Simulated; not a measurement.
# PbTiO3, a composed functional: a self-consistent calculation at fixed positions

Program: an electronic-structure code (development build), plane waves with its own PAW datasets. The cell is strained, with displaced atoms. It was generated, and needn't be a real material.

## Input

Lengths are in Å, energies in eV and positions fractional. Keys for the starting density, mixing and convergence are left out.

```yaml
crystal:
  lattice:
    - [4.029671, 0.007531, -0.001474]
    - [0.007531, 4.000778, 0.007991]
    - [-0.001524, 0.008264, 4.116347]
  atoms:
    - { symbol: Pb, position: [0.035712, 0.020719, 0.037507] }
    - { symbol: Ti, position: [0.459383, 0.484221, 0.528898], spin: 1.0 }
    - { symbol: O, position: [0.501719, 0.474817, 0.074703] }
    - { symbol: O, position: [0.505249, 0.986393, 0.587522] }
    - { symbol: O, position: [0.007012, 0.484686, 0.596239] }
kpoints:
  mp_grid: { grid: [3, 3, 3], shift: [0, 0, 0] }
magnetization:
  spin_polarized: true
scf:
  occupations: { method: fermi_dirac, width: 0.0282 }
hamiltonian:
  pseudopotentials: { kind: paw }
  xc: { exchange: pbe, correlation: pbe, exx: { coeff: 0.389 } }
basis:
  ecutwfc: 420
```

## Result

The hybrid ran on the mesh above. Its free energy and density were then corrected to a 5×5×5 mesh, by adding the change that a PBE run showed between the two meshes.

- Free energy: -16112.0566 eV per cell, -3222.4113 eV per atom (its zero depends on the PAW datasets)
- Valence electrons: 44
- k-points at the start of the run: 14
- Spin: collinear, with every site's spin moment under 0.01 μB

Electrons near each atom are the smooth valence density's integral over a sphere (radii in Å: Pb 1.40, Ti 1.40, O 0.95). The spheres may overlap, only waves up to 11 Å⁻¹ are summed, and the values aren't ionic charges.

| Atom | Electrons |
|---|---|
| Pb 1 | 11.71 |
| Ti 2 | 11.58 |
| O 3 | 5.72 |
| O 4 | 5.72 |
| O 5 | 5.74 |

Long-wave Fourier components of the smooth valence density, as the integral over the cell of the density times exp(-iG·r), in electrons:

| h k l | d, Å | Re | Im |
|---|---|---|---|
| 0 0 1 | 4.116 | -3.32 | 2.64 |
| 1 0 0 | 4.030 | -4.28 | -4.27 |
| 0 1 0 | 4.001 | -4.24 | -2.92 |
| 1 0 -1 | 2.881 | 9.42 | 0.87 |
| 1 0 1 | 2.878 | 9.45 | -0.33 |
| 0 1 1 | 2.875 | 9.11 | -1.89 |
| 0 1 -1 | 2.863 | 9.82 | 0.27 |
| 1 1 0 | 2.845 | 8.48 | 0.15 |
| 1 -1 0 | 2.834 | 9.24 | 0.81 |
| 1 1 1 | 2.343 | 8.95 | -9.01 |
| 1 -1 -1 | 2.338 | 10.4 | 3.23 |
| 1 1 -1 | 2.338 | 9.64 | 2.99 |
| 1 -1 1 | 2.330 | 8.12 | -8.69 |
| 0 0 2 | 2.058 | 13.0 | -12.2 |

This state isn't known to be the ground state. A hybrid can settle in a wrong state on a partly filled d or f shell, so these values are doubtful.
